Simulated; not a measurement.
# CdNi3NAl2Si2Na2, r2SCAN: a self-consistent calculation at fixed positions

Program: an electronic-structure code (development build), plane waves with its own PAW datasets. The cell is a stack of two films. It was generated, and needn't be a real material.

## Input

Lengths are in Å, energies in eV and positions fractional. Keys for the starting density, mixing and convergence are left out.

```yaml
crystal:
  lattice:
    - [3.845365, 0.019345, 0.004327]
    - [-0.019345, -3.906176, 0.005858]
    - [0.013632, -0.018456, 12.326529]
  atoms:
    - { symbol: Cd, position: [0.165883, 0.637813, 0.066408] }
    - { symbol: Ni, position: [0.177747, 0.15202, 0.213161] }
    - { symbol: Ni, position: [0.683443, 0.140831, 0.070317] }
    - { symbol: Ni, position: [0.658813, 0.666973, 0.218013] }
    - { symbol: "N", position: [0.660225, 0.169658, 0.215496] }
    - { symbol: Al, position: [0.780246, 0.89462, 0.642936] }
    - { symbol: Al, position: [0.263007, 0.432746, 0.637397] }
    - { symbol: Si, position: [0.752525, 0.395089, 0.778263] }
    - { symbol: Si, position: [0.264694, 0.95255, 0.504778] }
    - { symbol: Na, position: [0.762134, 0.410265, 0.40234] }
    - { symbol: Na, position: [0.262067, 0.898212, 0.883638] }
kpoints:
  mp_grid: { grid: [5, 5, 2], shift: [0.0, 0.5, 0.0] }
magnetization:
  spin_polarized: false
scf:
  occupations: { method: fermi_dirac }
  lower_state_search: "off"
hamiltonian:
  pseudopotentials: { kind: paw }
  xc: r2scan
basis:
  ecutwfc: 500
```

## Result

- Free energy: -31523.3806 eV per cell, -2865.7619 eV per atom (its zero depends on the PAW datasets)
- Energy extrapolated to zero smearing: -31523.2992 eV per cell
- Valence electrons: 111
- k-points at the start of the run: 26
- Spin: not polarised

Electrons near each atom are the smooth valence density's integral over a sphere (radii in Å: Cd 1.40, Ni 1.38, N 1.02, Al 1.40, Si 1.40, Na 1.40). The spheres may overlap, only waves up to 11 Å⁻¹ are summed, and the values aren't ionic charges.

| Atom | Electrons |
|---|---|
| Cd 1 | 18.91 |
| Ni 2 | 18.02 |
| Ni 3 | 17.94 |
| Ni 4 | 17.92 |
| N 5 | 5.04 |
| Al 6 | 2.29 |
| Al 7 | 2.29 |
| Si 8 | 3.29 |
| Si 9 | 3.33 |
| Na 10 | 8.38 |
| Na 11 | 8.39 |

Long-wave Fourier components of the smooth valence density, as its integral over the cell times exp(-iG·r), in electrons:

| h k l | d, Å | Re | Im |
|---|---|---|---|
| 0 0 1 | 12.326 | 35.2 | -45.9 |
| 0 0 2 | 6.163 | -8.77 | -29.6 |
| 0 0 3 | 4.109 | -15.5 | -3.96 |
| 0 1 0 | 3.906 | 2.43 | -2.39 |
| 1 0 0 | 3.845 | -1.96 | 2.76 |
| 0 1 1 | 3.727 | 0.91 | 7.77 |
| 0 1 -1 | 3.720 | 14.6 | 1.78 |
| 1 0 1 | 3.673 | 10.3 | -6.18 |
| 1 0 -1 | 3.668 | -9.77 | -11.1 |
| 0 1 2 | 3.304 | -4.13 | 0.48 |
| 0 1 -2 | 3.295 | 0.38 | 4.69 |
| 1 0 2 | 3.266 | 5.23 | -3.45 |
| 1 0 -2 | 3.259 | 3.46 | -3.57 |
| 0 0 4 | 3.082 | 5.33 | 1.46 |

This state isn't known to be the ground state.
